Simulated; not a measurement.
# Np2Sb2, PBE: a self-consistent calculation at fixed positions

Program: an electronic-structure code (development build), plane waves with its own PAW datasets. The cell is a known structure type with other elements put in, at an estimated volume. It was generated, and needn't be a real material.

## Input

Lengths are in Å, energies in eV and positions fractional. Keys for the starting density, mixing and convergence are left out.

```yaml
crystal:
  lattice:
    - [3.23431183, 3.23431183, 0.0]
    - [-3.23431183, 3.23431183, 0.0]
    - [0.0, 0.0, 6.46862365]
  symmetry: { detect: false, time_reversal: true }
  atoms:
    - { symbol: Np, position: [0.0, 0.0, 0.0], spin: 4.0 }
    - { symbol: Np, position: [0.5, 0.5, 0.5], spin: 4.0 }
    - { symbol: Sb, position: [0.0, 0.0, 0.5] }
    - { symbol: Sb, position: [0.5, 0.5, 0.0] }
kpoints:
  mp_grid: { grid: [4, 4, 3], shift: [0.0, 0.0, 0.0] }
magnetization:
  spin_polarized: true
scf:
  occupations: { method: fermi_dirac, width: 0.0201 }
hamiltonian:
  pseudopotentials: { kind: paw }
  xc: pbe
basis:
  ecutwfc: 420
```

## Result

- Free energy: -42099.3155 eV per cell, -10524.8289 eV per atom (its zero depends on the PAW datasets)
- Energy extrapolated to zero smearing: -42099.3139 eV per cell
- Valence electrons: 60
- k-points at the start of the run: 26
- Spin: collinear
- Total spin moment of the cell: about 7.9 μB

Electrons near each atom are the smooth valence density's integral over a sphere (radii in Å: Np 1.40, Sb 1.40). The spheres may overlap, only waves up to 11 Å⁻¹ are summed, and the values aren't ionic charges. The spin moments are the program's own, from other spheres that don't overlap.

| Atom | Electrons | Spin moment, μB |
|---|---|---|
| Np 1 | 11.97 | 3.79 |
| Np 2 | 11.97 | 3.79 |
| Sb 3 | 13.24 | -0.13 |
| Sb 4 | 13.24 | -0.13 |

Long-wave Fourier components of the smooth valence density, as the integral over the cell of the density times exp(-iG·r), in electrons:

| h k l | d, Å | Re | Im |
|---|---|---|---|
| 0 1 1 | 3.735 | -4.07 | 0.00 |
| 0 1 -1 | 3.735 | -4.07 | 0.00 |
| 1 0 1 | 3.735 | -4.09 | 0.00 |
| 1 0 -1 | 3.735 | -4.08 | 0.00 |
| 1 1 0 | 3.234 | 33.3 | 0.00 |
| 1 -1 0 | 3.234 | 33.3 | 0.00 |
| 0 0 2 | 3.234 | 33.3 | 0.00 |
| 0 2 0 | 2.287 | 21.9 | 0.00 |
| 2 0 0 | 2.287 | 21.9 | 0.00 |
| 1 1 2 | 2.287 | 21.9 | 0.00 |
| 1 1 -2 | 2.287 | 21.9 | 0.00 |
| 1 -1 2 | 2.287 | 21.9 | 0.00 |
| 1 -1 -2 | 2.287 | 21.9 | 0.00 |
| 1 2 1 | 1.950 | -5.53 | 0.00 |

This state isn't known to be the ground state. An open f shell has many self-consistent states, and a run often ends in a higher one.
